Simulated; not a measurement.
# Ho2Ta2O8, LDA: a self-consistent calculation at fixed positions

Program: an electronic-structure code (development build), plane waves with its own PAW datasets. The cell is disordered. It was generated, and needn't be a real material.

## Input

Lengths are in Å, energies in eV and positions fractional. Keys for the starting density, mixing and convergence are left out.

```yaml
crystal:
  lattice:
    - [5.320336, 0.197662, 0.007725]
    - [-0.014348, 5.26556, -0.558686]
    - [1.123558, 0.03092, 5.340205]
  atoms:
    - { symbol: Ho, position: [0.916712, 0.638475, 0.363686] }
    - { symbol: Ho, position: [0.063965, 0.156536, 0.626953] }
    - { symbol: Ta, position: [0.374369, 0.406086, 0.98371] }
    - { symbol: Ta, position: [0.610222, 0.100698, 0.289459] }
    - { symbol: O, position: [0.215069, 0.821124, 0.01072] }
    - { symbol: O, position: [0.801601, 0.377057, 0.01429] }
    - { symbol: O, position: [0.342417, 0.807709, 0.702189] }
    - { symbol: O, position: [0.669291, 0.680342, 0.804359] }
    - { symbol: O, position: [0.364239, 0.754811, 0.272091] }
    - { symbol: O, position: [0.587835, 0.007482, 0.713243] }
    - { symbol: O, position: [0.654888, 0.37337, 0.620524] }
    - { symbol: O, position: [0.455925, 0.572555, 0.47433] }
kpoints:
  mp_grid: { grid: [4, 4, 4], shift: [0.0, 0.5, 0.0] }
magnetization:
  spin_polarized: false
scf:
  occupations: { method: fermi_dirac }
  lower_state_search: "off"
hamiltonian:
  pseudopotentials: { kind: paw }
  xc: lda
basis:
  ecutwfc: 420
```

## Result

- Free energy: -45984.6516 eV per cell, -3832.0543 eV per atom (its zero depends on the PAW datasets)
- Energy extrapolated to zero smearing: -45983.9789 eV per cell
- Valence electrons: 116
- k-points at the start of the run: 32
- Spin: not polarised

Electrons near each atom are the smooth valence density's integral over a sphere (radii in Å: Ho 1.40, Ta 1.40, O 0.95). The spheres may overlap, only waves up to 11 Å⁻¹ are summed, and the values aren't ionic charges.

| Atom | Electrons |
|---|---|
| Ho 1 | 19.14 |
| Ho 2 | 19.06 |
| Ta 3 | 11.00 |
| Ta 4 | 11.02 |
| O 5 | 5.48 |
| O 6 | 5.53 |
| O 7 | 5.50 |
| O 8 | 5.45 |
| O 9 | 5.57 |
| O 10 | 5.45 |
| O 11 | 5.62 |
| O 12 | 5.52 |

Long-wave Fourier components of the smooth valence density, as its integral over the cell times exp(-iG·r), in electrons:

| h k l | d, Å | Re | Im |
|---|---|---|---|
| 0 0 1 | 5.308 | -16.6 | 2.63 |
| 0 1 0 | 5.261 | -6.88 | 1.88 |
| 1 0 0 | 5.200 | -2.10 | 3.21 |
| 1 0 1 | 4.184 | -6.00 | -8.84 |
| 0 1 -1 | 3.955 | -18.5 | -10.6 |
| 1 1 0 | 3.806 | 3.81 | -9.90 |
| 1 -1 0 | 3.599 | -3.19 | -4.84 |
| 0 1 1 | 3.550 | 8.41 | 8.44 |
| 1 0 -1 | 3.374 | -17.1 | -4.70 |
| 1 -1 1 | 3.340 | -17.8 | 16.8 |
| 1 1 1 | 3.213 | 27.2 | 16.3 |
| 1 1 -1 | 2.986 | -14.0 | -1.17 |
| 1 -1 -1 | 2.714 | 7.49 | -15.3 |
| 0 0 2 | 2.654 | -3.43 | -0.68 |

This state isn't known to be the ground state.
